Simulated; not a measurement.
# SnMg2, a composed functional: a self-consistent calculation at fixed positions

Program: an electronic-structure code (development build), plane waves with its own PAW datasets. The cell is strained, with displaced atoms. It was generated, and needn't be a real material.

## Input

Lengths are in Å, energies in eV and positions fractional. Keys for the starting density, mixing and convergence are left out.

```yaml
crystal:
  lattice:
    - [0.005683, 3.299043, 3.284248]
    - [3.29001, 0.008483, 3.281447]
    - [3.291092, 3.297324, 0.007402]
  atoms:
    - { symbol: Sn, position: [0.961647, 0.96473, 0.006021] }
    - { symbol: Mg, position: [0.220734, 0.263357, 0.233976] }
    - { symbol: Mg, position: [0.720378, 0.809891, 0.79546] }
kpoints:
  mp_grid: { grid: [5, 5, 5], shift: [0.5, 0.5, 0.5] }
magnetization:
  spin_polarized: false
scf:
  occupations: { method: cold, width: 0.1494 }
  lower_state_search: "off"
hamiltonian:
  pseudopotentials: { kind: paw }
  xc: { exchange: rpbe, correlation: pbe }
basis:
  ecutwfc: 420
```

## Result

- Free energy: -9885.3037 eV per cell, -3295.1012 eV per atom (its zero depends on the PAW datasets)
- Energy extrapolated to zero smearing: -9885.3043 eV per cell
- Valence electrons: 34
- k-points at the start of the run: 63
- Spin: not polarised

Electrons near each atom are the smooth valence density's integral over a sphere (radii in Å: Sn 1.40, Mg 1.40). The spheres may overlap, only waves up to 11 Å⁻¹ are summed, and the values aren't ionic charges.

| Atom | Electrons |
|---|---|
| Sn 1 | 12.60 |
| Mg 2 | 9.00 |
| Mg 3 | 9.12 |

Long-wave Fourier components of the smooth valence density, as its integral over the cell times exp(-iG·r), in electrons:

| h k l | d, Å | Re | Im |
|---|---|---|---|
| 1 1 1 | 3.804 | 3.82 | 4.84 |
| 1 0 0 | 3.795 | 9.55 | 2.34 |
| 0 0 1 | 3.792 | 12.8 | -0.66 |
| 0 1 0 | 3.791 | 11.8 | 1.65 |
| 1 0 1 | 3.294 | -5.67 | 0.48 |
| 0 1 1 | 3.288 | -4.41 | 6.04 |
| 1 1 0 | 3.279 | -6.59 | 4.64 |
| 1 1 2 | 2.329 | 16.2 | -0.08 |
| 2 1 1 | 2.328 | 16.6 | 4.40 |
| 1 -1 0 | 2.325 | 17.5 | 5.12 |
| 1 2 1 | 2.323 | 15.2 | -0.24 |
| 0 1 -1 | 2.320 | 18.4 | -0.13 |
| 1 0 -1 | 2.320 | 17.8 | 5.07 |
| 2 1 2 | 1.988 | 9.86 | 2.68 |

This state isn't known to be the ground state.
